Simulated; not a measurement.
# V2Cu4Se8K2, PBE: a self-consistent calculation at fixed positions

Program: an electronic-structure code (development build), plane waves with its own PAW datasets. The cell is strained, with displaced atoms. It was generated, and needn't be a real material.

## Input

Lengths are in Å, energies in eV and positions fractional. Keys for the starting density, mixing and convergence are left out.

```yaml
crystal:
  lattice:
    - [-7.541447, -0.185391, -0.067749]
    - [0.04974, -0.048266, 5.625886]
    - [0.250899, 9.366816, 2.732791]
  atoms:
    - { symbol: V, position: [0.75766, 0.86555, 0.766475] }
    - { symbol: V, position: [0.252799, 0.641456, 0.223904] }
    - { symbol: Cu, position: [0.736403, 0.349003, 0.78774] }
    - { symbol: Cu, position: [0.237023, 0.084168, 0.226693] }
    - { symbol: Cu, position: [0.486363, 0.720163, 0.022635] }
    - { symbol: Cu, position: [0.011597, 0.70847, 0.008595] }
    - { symbol: Se, position: [0.777069, 0.932159, 0.992806] }
    - { symbol: Se, position: [0.264247, 0.980296, 0.018963] }
    - { symbol: Se, position: [0.503809, 0.591304, 0.791612] }
    - { symbol: Se, position: [0.522473, 0.420384, 0.224993] }
    - { symbol: Se, position: [0.026173, 0.620928, 0.761516] }
    - { symbol: Se, position: [0.988358, 0.431081, 0.218115] }
    - { symbol: Se, position: [0.745007, 0.226047, 0.574617] }
    - { symbol: Se, position: [0.273206, 0.791603, 0.413993] }
    - { symbol: K, position: [0.744843, 0.832697, 0.343837] }
    - { symbol: K, position: [0.2281, 0.22011, 0.619059] }
kpoints:
  mp_grid: { grid: [3, 4, 2], shift: [0.5, 0.5, 0.5] }
magnetization:
  spin_polarized: false
scf:
  occupations: { method: fermi_dirac }
  lower_state_search: "off"
hamiltonian:
  pseudopotentials: { kind: paw }
  xc: pbe
total_charge: -2
basis:
  ecutwfc: 420
```

## Result

- Free energy: -79146.5827 eV per cell, -4946.6614 eV per atom (its zero depends on the PAW datasets)
- Energy extrapolated to zero smearing: -79146.3938 eV per cell
- Valence electrons: 250
- k-points at the start of the run: 12
- Spin: not polarised

Electrons near each atom are the smooth valence density's integral over a sphere (radii in Å: V 1.40, Cu 1.40, Se 1.40, K 1.40). The spheres may overlap, only waves up to 11 Å⁻¹ are summed, and the values aren't ionic charges.

| Atom | Electrons |
|---|---|
| V 1 | 12.37 |
| V 2 | 12.77 |
| Cu 3 | 18.73 |
| Cu 4 | 18.95 |
| Cu 5 | 18.97 |
| Cu 6 | 19.07 |
| Se 7 | 15.39 |
| Se 8 | 15.38 |
| Se 9 | 15.20 |
| Se 10 | 15.20 |
| Se 11 | 15.08 |
| Se 12 | 15.27 |
| Se 13 | 15.14 |
| Se 14 | 15.44 |
| K 15 | 7.83 |
| K 16 | 7.81 |

Long-wave Fourier components of the smooth valence density, as its integral over the cell times exp(-iG·r), in electrons:

| h k l | d, Å | Re | Im |
|---|---|---|---|
| 0 0 1 | 9.382 | 50.5 | -7.19 |
| 1 0 0 | 7.534 | -0.42 | -1.67 |
| 1 0 -1 | 6.019 | 58.0 | -2.64 |
| 1 0 1 | 5.739 | -56.1 | 0.84 |
| 0 1 0 | 5.414 | -12.4 | 38.9 |
| 0 1 1 | 5.362 | 4.40 | 30.9 |
| 0 0 2 | 4.691 | -30.0 | -7.15 |
| 1 -1 -1 | 4.435 | 19.8 | -1.89 |
| 1 -1 0 | 4.404 | -17.9 | -13.0 |
| 1 1 0 | 4.389 | 23.5 | -10.5 |
| 1 1 1 | 4.305 | -26.8 | 5.12 |
| 0 1 -1 | 4.220 | -0.07 | 49.5 |
| 0 1 2 | 4.146 | 22.8 | 33.3 |
| 1 0 -2 | 4.072 | 10.5 | 2.12 |

This state isn't known to be the ground state.
